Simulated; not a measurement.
# TbTe, PBE: a self-consistent calculation at fixed positions

Program: an electronic-structure code (development build), plane waves with its own PAW datasets. The cell is a known structure type with other elements put in, at an estimated volume. It was generated, and needn't be a real material.

## Input

Lengths are in Å, energies in eV and positions fractional. Keys for the starting density, mixing and convergence are left out.

```yaml
crystal:
  lattice:
    - [0.0, 3.030187, 3.030187]
    - [3.030187, 0.0, 3.030187]
    - [3.030187, 3.030187, 0.0]
  atoms:
    - { symbol: Tb, position: [0.5, 0.5, 0.5] }
    - { symbol: Te, position: [0.0, 0.0, 0.0] }
kpoints:
  mp_grid: { grid: [5, 5, 5], shift: [0.0, 0.0, 0.0] }
magnetization:
  spin_polarized: false
scf:
  occupations: { method: fermi_dirac }
  lower_state_search: "off"
hamiltonian:
  pseudopotentials: { kind: paw }
  xc: pbe
basis:
  ecutwfc: 420
```

## Result

- Free energy: -16921.7953 eV per cell, -8460.8976 eV per atom (its zero depends on the PAW datasets)
- Energy extrapolated to zero smearing: -16921.3828 eV per cell
- Valence electrons: 35
- k-points at the start of the run: 10
- Spin: not polarised

Electrons near each atom are the smooth valence density's integral over a sphere (radii in Å: Tb 1.40, Te 1.40). The spheres may overlap, only waves up to 11 Å⁻¹ are summed, and the values aren't ionic charges.

| Atom | Electrons |
|---|---|
| Tb 1 | 16.95 |
| Te 2 | 14.34 |

Long-wave Fourier components of the smooth valence density, as its integral over the cell times exp(-iG·r), in electrons:

| h k l | d, Å | Re | Im |
|---|---|---|---|
| 0 0 1 | 3.499 | -2.30 | 0.00 |
| 0 1 0 | 3.499 | -2.30 | 0.00 |
| 1 0 0 | 3.499 | -2.30 | 0.00 |
| 1 1 1 | 3.499 | -2.30 | 0.00 |
| 0 1 1 | 3.030 | 21.3 | 0.00 |
| 1 0 1 | 3.030 | 21.3 | 0.00 |
| 1 1 0 | 3.030 | 21.3 | 0.00 |
| 0 1 -1 | 2.143 | 15.0 | 0.00 |
| 1 0 -1 | 2.143 | 15.0 | 0.00 |
| 1 1 2 | 2.143 | 15.0 | 0.00 |
| 1 2 1 | 2.143 | 15.0 | 0.00 |
| 1 -1 0 | 2.143 | 15.0 | 0.00 |
| 2 1 1 | 2.143 | 15.0 | 0.00 |
| 0 1 2 | 1.827 | -1.61 | 0.00 |

This state isn't known to be the ground state.
